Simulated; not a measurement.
# O4Cl4Ti4, PBE +U: a self-consistent calculation at fixed positions

Program: an electronic-structure code (development build), plane waves with its own PAW datasets. The cell is strained, with displaced atoms. It was generated, and needn't be a real material.

## Input

Lengths are in Å, energies in eV and positions fractional. Keys for the starting density, mixing and convergence are left out.

```yaml
crystal:
  lattice:
    - [3.937339, 3.321396, -0.030662]
    - [-3.806151, 3.173619, 0.03468]
    - [-0.069424, 0.004809, 8.36273]
  atoms:
    - { symbol: O, position: [0.764474, 0.002921, 0.940035] }
    - { symbol: O, position: [0.258493, 0.473575, 0.93721] }
    - { symbol: O, position: [0.258425, 0.995325, 0.064875] }
    - { symbol: O, position: [0.76218, 0.514545, 0.055405] }
    - { symbol: Cl, position: [0.246921, 0.016156, 0.663851] }
    - { symbol: Cl, position: [0.723867, 0.497354, 0.680042] }
    - { symbol: Cl, position: [0.758427, 0.996829, 0.323245] }
    - { symbol: Cl, position: [0.253189, 0.498847, 0.323984] }
    - { symbol: Ti, position: [0.503811, 0.258141, 0.895688] }
    - { symbol: Ti, position: [0.015845, 0.763421, 0.866788] }
    - { symbol: Ti, position: [0.005092, 0.242941, 0.10776] }
    - { symbol: Ti, position: [0.498282, 0.767088, 0.11966] }
kpoints:
  mp_grid: { grid: [4, 4, 2], shift: [0.5, 0.0, 0.0] }
magnetization:
  spin_polarized: true
scf:
  occupations: { method: gaussian, width: 0.0426 }
hamiltonian:
  pseudopotentials: { kind: paw }
  xc: pbe
  hubbard:
    projectors: all-electron-ortho-atomic
    sites: [{ species: Ti, l: d, u_eff: 6.05 }]
basis:
  ecutwfc: 420
```

## Result

- Free energy: -16588.8485 eV per cell, -1382.4040 eV per atom (its zero depends on the PAW datasets)
- Energy extrapolated to zero smearing: -16588.8485 eV per cell
- Valence electrons: 100
- k-points at the start of the run: 16
- Spin: collinear
- Total spin moment of the cell: about 0.0 μB

Electrons near each atom are the smooth valence density's integral over a sphere (radii in Å: O 0.95, Cl 1.28, Ti 1.40). The spheres may overlap, only waves up to 11 Å⁻¹ are summed, and the values aren't ionic charges. The spin moments are the program's own, from other spheres that don't overlap.

| Atom | Electrons | Spin moment, μB |
|---|---|---|
| O 1 | 5.81 | -0.01 |
| O 2 | 5.83 | 0.00 |
| O 3 | 5.85 | -0.01 |
| O 4 | 5.77 | 0.00 |
| Cl 5 | 6.31 | 0.01 |
| Cl 6 | 6.33 | 0.00 |
| Cl 7 | 6.33 | 0.00 |
| Cl 8 | 6.31 | 0.00 |
| Ti 9 | 11.45 | -0.64 |
| Ti 10 | 10.95 | 0.71 |
| Ti 11 | 11.18 | -0.70 |
| Ti 12 | 11.25 | 0.66 |

Long-wave Fourier components of the smooth valence density, as its integral over the cell times exp(-iG·r), in electrons:

| h k l | d, Å | Re | Im |
|---|---|---|---|
| 0 0 1 | 8.362 | 42.2 | 0.35 |
| 1 0 0 | 5.072 | -0.36 | -1.17 |
| 0 1 0 | 4.880 | 1.75 | -1.02 |
| 1 0 -1 | 4.356 | -0.08 | -0.91 |
| 1 0 1 | 4.318 | -0.29 | 0.84 |
| 0 1 1 | 4.237 | 1.23 | -2.87 |
| 0 1 -1 | 4.193 | 0.19 | -0.43 |
| 0 0 2 | 4.181 | 7.53 | -0.26 |
| 1 -1 0 | 3.869 | 2.62 | -0.13 |
| 1 -1 -1 | 3.534 | -29.0 | -1.30 |
| 1 -1 1 | 3.489 | 29.1 | 2.02 |
| 1 1 0 | 3.246 | 0.97 | -0.03 |
| 1 0 -2 | 3.242 | -0.57 | -0.96 |
| 1 0 2 | 3.211 | -1.55 | 0.80 |

This state isn't known to be the ground state.
